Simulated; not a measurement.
# AgYbBr2, r2SCAN: a self-consistent calculation at fixed positions

Program: an electronic-structure code (development build), plane waves with its own PAW datasets. The cell is a known structure type with other elements put in, then strained and with its atoms displaced. It was generated, and needn't be a real material.

## Input

Lengths are in Å, energies in eV and positions fractional. Keys for the starting density, mixing and convergence are left out.

```yaml
crystal:
  lattice:
    - [4.267217, -0.129397, -0.119373]
    - [-2.24567, 3.593704, 0.109073]
    - [-2.385895, 1.343708, 7.789452]
  atoms:
    - { symbol: Ag, position: [0.011953, 0.013932, 0.994938] }
    - { symbol: Yb, position: [0.524356, 0.561044, 0.489548] }
    - { symbol: Br, position: [0.102425, 0.848639, 0.336811] }
    - { symbol: Br, position: [0.905928, 0.168141, 0.661409] }
kpoints:
  mp_grid: { grid: [5, 5, 3], shift: [0.0, 0.5, 0.5] }
magnetization:
  spin_polarized: false
scf:
  occupations: { method: fermi_dirac }
  lower_state_search: standard
hamiltonian:
  pseudopotentials: { kind: paw }
  xc: r2scan
basis:
  ecutwfc: 500
```

## Result

- Free energy: -26998.4410 eV per cell, -6749.6103 eV per atom (its zero depends on the PAW datasets)
- Energy extrapolated to zero smearing: -26998.4202 eV per cell
- Valence electrons: 57
- k-points at the start of the run: 38
- Spin: not polarised

Electrons near each atom are the smooth valence density's integral over a sphere (radii in Å: Ag 1.40, Yb 1.40, Br 1.40). The spheres may overlap, only waves up to 11 Å⁻¹ are summed, and the values aren't ionic charges.

| Atom | Electrons |
|---|---|
| Ag 1 | 17.94 |
| Yb 2 | 22.31 |
| Br 3 | 6.37 |
| Br 4 | 6.31 |

Long-wave Fourier components of the smooth valence density, as its integral over the cell times exp(-iG·r), in electrons:

| h k l | d, Å | Re | Im |
|---|---|---|---|
| 0 0 1 | 7.702 | -10.8 | -0.93 |
| 0 0 2 | 3.851 | 29.7 | 3.35 |
| 1 -1 -1 | 3.733 | 3.25 | -3.17 |
| 1 -1 0 | 3.501 | 30.9 | 4.26 |
| 1 0 0 | 3.490 | 2.16 | 1.53 |
| 0 1 0 | 3.470 | 1.16 | 5.28 |
| 1 0 -1 | 3.424 | 31.4 | -5.33 |
| 0 1 1 | 3.393 | 33.5 | -6.44 |
| 1 -1 -2 | 3.234 | 24.7 | 0.96 |
| 1 0 1 | 2.980 | 23.7 | -1.89 |
| 0 1 -1 | 2.975 | 21.7 | -8.36 |
| 1 0 -2 | 2.861 | -8.00 | 3.00 |
| 0 1 2 | 2.836 | -8.57 | 3.92 |
| 1 -1 1 | 2.826 | -7.42 | -4.27 |

This state isn't known to be the ground state.
